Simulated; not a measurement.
# GeHo, a composed functional: a self-consistent calculation at fixed positions

Program: an electronic-structure code (development build), plane waves with its own PAW datasets. The cell is a known structure type with other elements put in, at an estimated volume. It was generated, and needn't be a real material.

## Input

Lengths are in Å, energies in eV and positions fractional. Keys for the starting density, mixing and convergence are left out.

```yaml
crystal:
  lattice:
    - [3.739402, 0.0, 0.0]
    - [0.0, 3.739402, 0.0]
    - [0.0, 0.0, 3.739402]
  atoms:
    - { symbol: Ge, position: [0.0, 0.0, 0.0] }
    - { symbol: Ho, position: [0.5, 0.5, 0.5] }
kpoints:
  mp_grid: { grid: [3, 3, 3], shift: [0, 0, 0] }
magnetization:
  spin_polarized: false
scf:
  occupations: { method: fermi_dirac }
hamiltonian:
  pseudopotentials: { kind: paw }
  xc: { exchange: pbesol, correlation: pbesol, exx: { coeff: 0.303 } }
basis:
  ecutwfc: 420
```

## Result

The hybrid ran on the mesh above. Its free energy and density were then corrected to a 5×5×5 mesh, by adding the change that a PBEsol run showed between the two meshes.

- Free energy: -15508.4917 eV per cell, -7754.2459 eV per atom (its zero depends on the PAW datasets)
- Valence electrons: 35
- Spin: not polarised

Electrons near each atom are the smooth valence density's integral over a sphere (radii in Å: Ge 1.40, Ho 1.40). The spheres may overlap, only waves up to 11 Å⁻¹ are summed, and the values aren't ionic charges.

| Atom | Electrons |
|---|---|
| Ge 1 | 12.80 |
| Ho 2 | 18.77 |

Long-wave Fourier components of the smooth valence density, as the integral over the cell of the density times exp(-iG·r), in electrons:

| h k l | d, Å | Re | Im |
|---|---|---|---|
| 0 0 1 | 3.739 | -4.45 | 0.00 |
| 0 1 0 | 3.739 | -4.44 | 0.00 |
| 1 0 0 | 3.739 | -4.44 | 0.00 |
| 0 1 1 | 2.644 | 21.2 | 0.00 |
| 0 1 -1 | 2.644 | 21.1 | 0.00 |
| 1 0 1 | 2.644 | 21.1 | 0.00 |
| 1 0 -1 | 2.644 | 21.2 | 0.00 |
| 1 1 0 | 2.644 | 21.2 | 0.00 |
| 1 -1 0 | 2.644 | 21.1 | 0.00 |
| 1 1 1 | 2.159 | -2.62 | 0.00 |
| 1 1 -1 | 2.159 | -2.62 | 0.00 |
| 1 -1 1 | 2.159 | -2.69 | 0.00 |
| 1 -1 -1 | 2.159 | -2.62 | 0.00 |
| 0 0 2 | 1.870 | 15.5 | 0.00 |

A later search on this cell and these settings reached a state 379 meV per atom lower, so the state above isn't the ground state. Spin polarisation was switched off, and a magnetic state may lie much lower.
